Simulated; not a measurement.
# NiSnTh, r2SCAN: a self-consistent calculation at fixed positions

Program: an electronic-structure code (development build), plane waves with its own PAW datasets. The cell is strained, with displaced atoms. It was generated, and needn't be a real material.

## Input

Lengths are in Å, energies in eV and positions fractional. Keys for the starting density, mixing and convergence are left out.

```yaml
crystal:
  lattice:
    - [0.110942, 3.299368, 3.380678]
    - [3.264408, 0.186461, 3.305159]
    - [3.354194, 3.313635, 0.096676]
  atoms:
    - { symbol: Ni, position: [0.004894, 0.021523, 0.019946] }
    - { symbol: Sn, position: [0.236098, 0.298045, 0.222547] }
    - { symbol: Th, position: [0.775273, 0.768346, 0.732051] }
kpoints:
  mp_grid: { grid: [5, 5, 5], shift: [0.5, 0.0, 0.5] }
magnetization:
  spin_polarized: false
scf:
  occupations: { method: fermi_dirac }
  lower_state_search: "off"
hamiltonian:
  pseudopotentials: { kind: paw }
  xc: r2scan
basis:
  ecutwfc: 500
```

## Result

- Free energy: -25130.4142 eV per cell, -8376.8047 eV per atom (its zero depends on the PAW datasets)
- Energy extrapolated to zero smearing: -25130.4093 eV per cell
- Valence electrons: 44
- k-points at the start of the run: 63
- Spin: not polarised

Electrons near each atom are the smooth valence density's integral over a sphere (radii in Å: Ni 1.38, Sn 1.40, Th 1.40). The spheres may overlap, only waves up to 11 Å⁻¹ are summed, and the values aren't ionic charges.

| Atom | Electrons |
|---|---|
| Ni 1 | 17.88 |
| Sn 2 | 12.47 |
| Th 3 | 8.62 |

Long-wave Fourier components of the smooth valence density, as its integral over the cell times exp(-iG·r), in electrons:

| h k l | d, Å | Re | Im |
|---|---|---|---|
| 1 1 1 | 3.909 | 14.1 | -0.24 |
| 0 0 1 | 3.758 | 16.0 | -5.93 |
| 1 0 0 | 3.733 | 16.7 | -4.63 |
| 0 1 0 | 3.619 | 12.5 | -5.82 |
| 1 1 0 | 3.291 | 1.08 | 0.73 |
| 0 1 1 | 3.249 | 0.61 | -2.54 |
| 1 0 1 | 3.205 | 1.28 | -4.23 |
| 2 1 1 | 2.359 | 19.5 | -4.13 |
| 1 1 2 | 2.356 | 19.1 | -4.10 |
| 1 2 1 | 2.317 | 18.4 | -7.50 |
| 1 0 -1 | 2.308 | 19.6 | 0.09 |
| 0 1 -1 | 2.238 | 18.3 | -3.22 |
| 1 -1 0 | 2.214 | 18.3 | 3.36 |
| 2 2 1 | 2.021 | 8.55 | -8.72 |

This state isn't known to be the ground state.
